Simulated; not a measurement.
# La2Au4, a composed functional: a self-consistent calculation at fixed positions

Program: an electronic-structure code (development build), plane waves with its own PAW datasets. The cell is a known structure type with other elements put in, at an estimated volume, with no exact symmetry. It was generated, and needn't be a real material.

## Input

Lengths are in Å, energies in eV and positions fractional. Keys for the starting density, mixing and convergence are left out.

```yaml
crystal:
  lattice:
    - [-0.01666251, 3.9951369, 4.04067184]
    - [4.02867901, 0.08287632, 3.94113402]
    - [4.12749618, 3.99441624, -0.01594185]
  atoms:
    - { symbol: La, position: [0.007094, 0.010453, 0.015428] }
    - { symbol: La, position: [0.198943, 0.238307, 0.309729] }
    - { symbol: Au, position: [0.601257, 0.665932, 0.593017] }
    - { symbol: Au, position: [0.127397, 0.607402, 0.651719] }
    - { symbol: Au, position: [0.63408, 0.617709, 0.13498] }
    - { symbol: Au, position: [0.601823, 0.127678, 0.639923] }
kpoints:
  mp_grid: { grid: [4, 4, 4], shift: [0.5, 0.0, 0.0] }
magnetization:
  spin_polarized: false
scf:
  occupations: { method: fermi_dirac, width: 0.112 }
  lower_state_search: "off"
hamiltonian:
  pseudopotentials: { kind: paw }
  xc:
    exchange: { pbe: { weight: 1.0, kappa: 1.151, mu: 0.1275 } }
    correlation: lda
basis:
  ecutwfc: 420
```

## Result

- Free energy: -64822.2043 eV per cell, -10803.7007 eV per atom (its zero depends on the PAW datasets)
- Energy extrapolated to zero smearing: -64822.0918 eV per cell
- Valence electrons: 98
- k-points at the start of the run: 32
- Spin: not polarised

Electrons near each atom are the smooth valence density's integral over a sphere (radii in Å: La 1.40, Au 1.40). The spheres may overlap, only waves up to 11 Å⁻¹ are summed, and the values aren't ionic charges.

| Atom | Electrons |
|---|---|
| La 1 | 8.30 |
| La 2 | 8.33 |
| Au 3 | 18.01 |
| Au 4 | 17.99 |
| Au 5 | 17.98 |
| Au 6 | 18.00 |

Long-wave Fourier components of the smooth valence density, as its integral over the cell times exp(-iG·r), in electrons:

| h k l | d, Å | Re | Im |
|---|---|---|---|
| 1 0 0 | 4.677 | -15.2 | 11.9 |
| 0 0 1 | 4.673 | -17.1 | 14.3 |
| 1 1 1 | 4.652 | -17.4 | -14.1 |
| 0 1 0 | 4.524 | -13.0 | 14.8 |
| 0 1 1 | 4.085 | 0.37 | 0.80 |
| 1 1 0 | 3.997 | -4.55 | -3.10 |
| 1 0 1 | 3.952 | 9.90 | 0.03 |
| 1 0 -1 | 2.899 | 6.34 | 2.91 |
| 1 1 2 | 2.870 | 7.10 | -7.48 |
| 2 1 1 | 2.841 | 6.95 | -0.86 |
| 1 2 1 | 2.816 | 7.03 | 1.15 |
| 1 -1 0 | 2.811 | 6.25 | 3.77 |
| 0 1 -1 | 2.781 | 5.05 | -2.26 |
| 0 1 2 | 2.480 | 17.5 | 15.2 |

This state isn't known to be the ground state.
